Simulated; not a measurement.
# TlAlF4, r2SCAN: a self-consistent calculation at fixed positions

Program: an electronic-structure code (development build), plane waves with its own PAW datasets. The cell is strained, with displaced atoms. It was generated, and needn't be a real material.

## Input

Lengths are in Å, energies in eV and positions fractional. Keys for the starting density, mixing and convergence are left out.

```yaml
crystal:
  lattice:
    - [3.68973, 0.035711, 0.077874]
    - [0.035711, 3.523293, 0.067665]
    - [0.137026, 0.119062, 6.281394]
  atoms:
    - { symbol: Tl, position: [0.500914, 0.501849, 0.496411] }
    - { symbol: Al, position: [0.99937, 0.000631, 3.3e-05] }
    - { symbol: F, position: [0.49558, 0.995034, 0.995527] }
    - { symbol: F, position: [0.006889, 0.493101, 0.999664] }
    - { symbol: F, position: [0.001361, 0.004008, 0.271916] }
    - { symbol: F, position: [0.00479, 0.999102, 0.724085] }
kpoints:
  mp_grid: { grid: [5, 5, 3], shift: [0.5, 0.5, 0.5] }
magnetization:
  spin_polarized: false
scf:
  occupations: { method: cold, width: 0.1363 }
  lower_state_search: "off"
hamiltonian:
  pseudopotentials: { kind: paw }
  xc: r2scan
basis:
  ecutwfc: 500
```

## Result

- Free energy: -15245.7746 eV per cell, -2540.9624 eV per atom (its zero depends on the PAW datasets)
- Energy extrapolated to zero smearing: -15245.7746 eV per cell
- Valence electrons: 44
- k-points at the start of the run: 38
- Spin: not polarised

Electrons near each atom are the smooth valence density's integral over a sphere (radii in Å: Tl 1.40, Al 1.40, F 0.96). The spheres may overlap, only waves up to 11 Å⁻¹ are summed, and the values aren't ionic charges.

| Atom | Electrons |
|---|---|
| Tl 1 | 11.10 |
| Al 2 | 5.31 |
| F 3 | 6.84 |
| F 4 | 6.89 |
| F 5 | 6.81 |
| F 6 | 6.80 |

Long-wave Fourier components of the smooth valence density, as the integral over the cell of the density times exp(-iG·r), in electrons:

| h k l | d, Å | Re | Im |
|---|---|---|---|
| 0 0 1 | 6.274 | 2.34 | -0.06 |
| 1 0 0 | 3.687 | 4.56 | -0.61 |
| 0 1 0 | 3.521 | 4.59 | -0.10 |
| 1 0 1 | 3.239 | 6.38 | -0.42 |
| 0 0 2 | 3.137 | 8.15 | 0.40 |
| 1 0 -1 | 3.121 | 5.84 | -0.41 |
| 0 1 1 | 3.121 | 5.79 | 0.14 |
| 0 1 -1 | 3.022 | 5.89 | -0.43 |
| 1 1 0 | 2.570 | 5.98 | -0.70 |
| 1 -1 0 | 2.523 | 5.83 | 0.39 |
| 1 0 2 | 2.441 | -14.7 | -0.87 |
| 1 1 1 | 2.427 | -16.4 | -0.45 |
| 0 1 2 | 2.387 | -14.3 | -0.14 |
| 1 -1 1 | 2.342 | -15.6 | 0.13 |

This state isn't known to be the ground state.
